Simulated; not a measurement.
# ReZnSr2O6, PBE +U with spin-orbit coupling: a self-consistent calculation at fixed positions

Program: an electronic-structure code (development build), plane waves with its own PAW datasets. The cell is a known structure type with other elements put in, at an estimated volume. It was generated, and needn't be a real material.

## Input

Lengths are in Å, energies in eV and positions fractional. Keys for the starting density, mixing and convergence are left out.

```yaml
crystal:
  lattice:
    - [0.0, 4.01049044, 4.01049044]
    - [4.01049044, 0.0, 4.01049044]
    - [4.01049044, 4.01049044, 0.0]
  atoms:
    - { symbol: Re, position: [0.0, 0.0, 0.0] }
    - { symbol: Zn, position: [0.5, 0.5, 0.5] }
    - { symbol: Sr, position: [0.25, 0.25, 0.25] }
    - { symbol: Sr, position: [0.75, 0.75, 0.75] }
    - { symbol: O, position: [0.764306827, 0.235693173, 0.235693173] }
    - { symbol: O, position: [0.235693173, 0.764306827, 0.764306827] }
    - { symbol: O, position: [0.235693173, 0.764306827, 0.235693173] }
    - { symbol: O, position: [0.764306827, 0.235693173, 0.764306827] }
    - { symbol: O, position: [0.235693173, 0.235693173, 0.764306827] }
    - { symbol: O, position: [0.764306827, 0.764306827, 0.235693173] }
kpoints:
  mp_grid: { grid: [4, 4, 4], shift: [0.0, 0.0, 0.0] }
magnetization:
  noncollinear: true
  spin_orbit: true
scf:
  occupations: { method: fermi_dirac }
hamiltonian:
  pseudopotentials: { kind: paw_fr }
  xc: pbe
  hubbard:
    projectors: all-electron-ortho-atomic
    sites: [{ species: Re, l: d, u_eff: 3.94 }]
basis:
  ecutwfc: 420
```

## Result

- Free energy: -24710.1414 eV per cell, -2471.0141 eV per atom (its zero depends on the PAW datasets)
- Energy extrapolated to zero smearing: -24710.0764 eV per cell
- Valence electrons: 83
- k-points at the start of the run: 36 (the crystal's symmetry wasn't imposed)
- Spin: spinor wavefunctions, with every site's spin moment under 0.01 μB

Electrons near each atom are the smooth valence density's integral over a sphere (radii in Å: Re 1.40, Zn 1.40, Sr 1.40, O 0.95). The spheres may overlap, only waves up to 11 Å⁻¹ are summed, and the values aren't ionic charges.

| Atom | Electrons |
|---|---|
| Re 1 | 14.97 |
| Zn 2 | 11.45 |
| Sr 3 | 7.97 |
| Sr 4 | 7.97 |
| O 5 | 5.75 |
| O 6 | 5.75 |
| O 7 | 5.75 |
| O 8 | 5.75 |
| O 9 | 5.75 |
| O 10 | 5.75 |

Eigenvalues of the Hubbard occupation matrices (spin and orbital together):

- Re 1 5d: 0.38 0.38 0.41 0.41 0.41 0.41 0.46 0.46 0.71 0.71

Long-wave Fourier components of the smooth valence density, as its integral over the cell times exp(-iG·r), in electrons:

| h k l | d, Å | Re | Im |
|---|---|---|---|
| 0 0 1 | 4.631 | 3.97 | 0.00 |
| 0 1 0 | 4.631 | 3.97 | 0.00 |
| 1 0 0 | 4.631 | 3.97 | 0.00 |
| 1 1 1 | 4.631 | 3.97 | 0.00 |
| 0 1 1 | 4.011 | 17.9 | 0.00 |
| 1 0 1 | 4.011 | 17.9 | 0.00 |
| 1 1 0 | 4.011 | 18.0 | 0.00 |
| 0 1 -1 | 2.836 | 15.9 | 0.00 |
| 1 0 -1 | 2.836 | 15.9 | 0.00 |
| 1 1 2 | 2.836 | 15.9 | 0.00 |
| 1 2 1 | 2.836 | 15.9 | 0.00 |
| 1 -1 0 | 2.836 | 15.9 | 0.00 |
| 2 1 1 | 2.836 | 15.9 | 0.00 |
| 0 1 2 | 2.418 | -1.93 | 0.00 |

A later search on this cell and these settings reached a state 25 meV per atom lower, so the state above isn't the ground state.
